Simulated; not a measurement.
# Si4Nb4, PBE: a self-consistent calculation at fixed positions

Program: an electronic-structure code (development build), plane waves with its own PAW datasets. The cell is a known structure type with other elements put in, then strained and with its atoms displaced. It was generated, and needn't be a real material.

## Input

Lengths are in Å, energies in eV and positions fractional. Keys for the starting density, mixing and convergence are left out.

```yaml
crystal:
  lattice:
    - [7.456201, 0.049682, 0.048703]
    - [0.023675, 3.470726, 0.030511]
    - [0.034924, 0.045913, 5.322667]
  atoms:
    - { symbol: Si, position: [0.043811, 0.253374, 0.626444] }
    - { symbol: Si, position: [0.476111, 0.752568, 0.12334] }
    - { symbol: Si, position: [0.533551, 0.249369, 0.870966] }
    - { symbol: Si, position: [0.958912, 0.759827, 0.371872] }
    - { symbol: Nb, position: [0.173261, 0.253135, 0.116427] }
    - { symbol: Nb, position: [0.316447, 0.763163, 0.603769] }
    - { symbol: Nb, position: [0.685143, 0.244812, 0.395615] }
    - { symbol: Nb, position: [0.821738, 0.736047, 0.881153] }
kpoints:
  mp_grid: { grid: [3, 5, 4], shift: [0.0, 0.0, 0.5] }
magnetization:
  spin_polarized: false
scf:
  occupations: { method: fermi_dirac }
  lower_state_search: "off"
hamiltonian:
  pseudopotentials: { kind: paw }
  xc: pbe
basis:
  ecutwfc: 420
```

## Result

- Free energy: -20754.8033 eV per cell, -2594.3504 eV per atom (its zero depends on the PAW datasets)
- Energy extrapolated to zero smearing: -20754.6954 eV per cell
- Valence electrons: 68
- k-points at the start of the run: 30
- Spin: not polarised

Electrons near each atom are the smooth valence density's integral over a sphere (radii in Å: Si 1.40, Nb 1.40). The spheres may overlap, only waves up to 11 Å⁻¹ are summed, and the values aren't ionic charges.

| Atom | Electrons |
|---|---|
| Si 1 | 3.84 |
| Si 2 | 3.82 |
| Si 3 | 3.84 |
| Si 4 | 3.85 |
| Nb 5 | 11.19 |
| Nb 6 | 11.22 |
| Nb 7 | 11.24 |
| Nb 8 | 11.22 |

Long-wave Fourier components of the smooth valence density, as its integral over the cell times exp(-iG·r), in electrons:

| h k l | d, Å | Re | Im |
|---|---|---|---|
| 1 0 0 | 7.455 | 1.01 | 0.35 |
| 0 0 1 | 5.322 | -1.12 | 0.13 |
| 1 0 1 | 4.358 | 5.57 | -0.11 |
| 1 0 -1 | 4.305 | 6.70 | 0.35 |
| 2 0 0 | 3.728 | -14.9 | -0.47 |
| 0 1 0 | 3.470 | 0.17 | -0.05 |
| 1 1 0 | 3.162 | -0.54 | -1.03 |
| 1 -1 0 | 3.130 | -0.77 | -0.47 |
| 2 0 1 | 3.072 | -10.6 | -0.64 |
| 2 0 -1 | 3.035 | 13.6 | -0.15 |
| 0 1 1 | 2.930 | -15.1 | -0.23 |
| 0 1 -1 | 2.884 | 12.6 | 0.14 |
| 1 1 1 | 2.744 | -16.2 | -0.57 |
| 1 -1 -1 | 2.710 | 14.4 | 0.20 |

This state isn't known to be the ground state.
